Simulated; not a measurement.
# Ca4Hf4Ge4, r2SCAN: a self-consistent calculation at fixed positions

Program: an electronic-structure code (development build), plane waves with its own PAW datasets. The cell is a known structure type with other elements put in, then strained and with its atoms displaced. It was generated, and needn't be a real material.

## Input

Lengths are in Å, energies in eV and positions fractional. Keys for the starting density, mixing and convergence are left out.

```yaml
crystal:
  lattice:
    - [7.22934, -0.020419, 0.283815]
    - [-0.012439, 4.745972, 0.042938]
    - [0.320846, 0.07968, 8.691995]
  atoms:
    - { symbol: Ca, position: [0.146412, 0.238557, 0.070001] }
    - { symbol: Ca, position: [0.342777, 0.804272, 0.570902] }
    - { symbol: Ca, position: [0.660719, 0.24143, 0.413878] }
    - { symbol: Ca, position: [0.876928, 0.788231, 0.956564] }
    - { symbol: Hf, position: [0.99567, 0.244618, 0.67141] }
    - { symbol: Hf, position: [0.490221, 0.737288, 0.183619] }
    - { symbol: Hf, position: [0.515352, 0.246049, 0.830032] }
    - { symbol: Hf, position: [0.98513, 0.718871, 0.313744] }
    - { symbol: Ge, position: [0.27182, 0.273799, 0.402814] }
    - { symbol: Ge, position: [0.234523, 0.786104, 0.881999] }
    - { symbol: Ge, position: [0.769152, 0.261821, 0.101282] }
    - { symbol: Ge, position: [0.718941, 0.757352, 0.611512] }
kpoints:
  mp_grid: { grid: [3, 4, 2], shift: [0.5, 0.5, 0.0] }
magnetization:
  spin_polarized: false
scf:
  occupations: { method: fermi_dirac, width: 0.1037 }
  lower_state_search: "off"
hamiltonian:
  pseudopotentials: { kind: paw }
  xc: r2scan
basis:
  ecutwfc: 500
```

## Result

- Free energy: -87428.8544 eV per cell, -7285.7379 eV per atom (its zero depends on the PAW datasets)
- Energy extrapolated to zero smearing: -87428.6582 eV per cell
- Valence electrons: 200
- k-points at the start of the run: 12
- Spin: not polarised

Electrons near each atom are the smooth valence density's integral over a sphere (radii in Å: Ca 1.40, Hf 1.40, Ge 1.40). The spheres may overlap, only waves up to 11 Å⁻¹ are summed, and the values aren't ionic charges.

| Atom | Electrons |
|---|---|
| Ca 1 | 8.64 |
| Ca 2 | 8.63 |
| Ca 3 | 8.60 |
| Ca 4 | 8.71 |
| Hf 5 | 23.63 |
| Hf 6 | 23.63 |
| Hf 7 | 23.61 |
| Hf 8 | 23.67 |
| Ge 9 | 12.97 |
| Ge 10 | 13.02 |
| Ge 11 | 13.06 |
| Ge 12 | 12.90 |

Long-wave Fourier components of the smooth valence density, as its integral over the cell times exp(-iG·r), in electrons:

| h k l | d, Å | Re | Im |
|---|---|---|---|
| 0 0 1 | 8.672 | 0.99 | -2.10 |
| 1 0 0 | 7.214 | 0.66 | 2.82 |
| 1 0 1 | 5.766 | -15.4 | -0.05 |
| 1 0 -1 | 5.349 | -17.5 | 1.57 |
| 0 1 0 | 4.745 | 1.23 | -1.17 |
| 0 0 2 | 4.336 | -22.0 | -1.37 |
| 0 1 1 | 4.196 | 36.8 | 11.1 |
| 0 1 -1 | 4.131 | -31.2 | -10.7 |
| 1 -1 0 | 3.976 | -4.84 | -1.57 |
| 1 1 0 | 3.953 | 1.15 | -2.91 |
| 1 0 2 | 3.848 | 24.5 | -6.58 |
| 1 1 1 | 3.677 | 23.8 | 7.54 |
| 1 -1 1 | 3.651 | -11.6 | -7.16 |
| 2 0 0 | 3.607 | 27.9 | 2.95 |

This state isn't known to be the ground state.
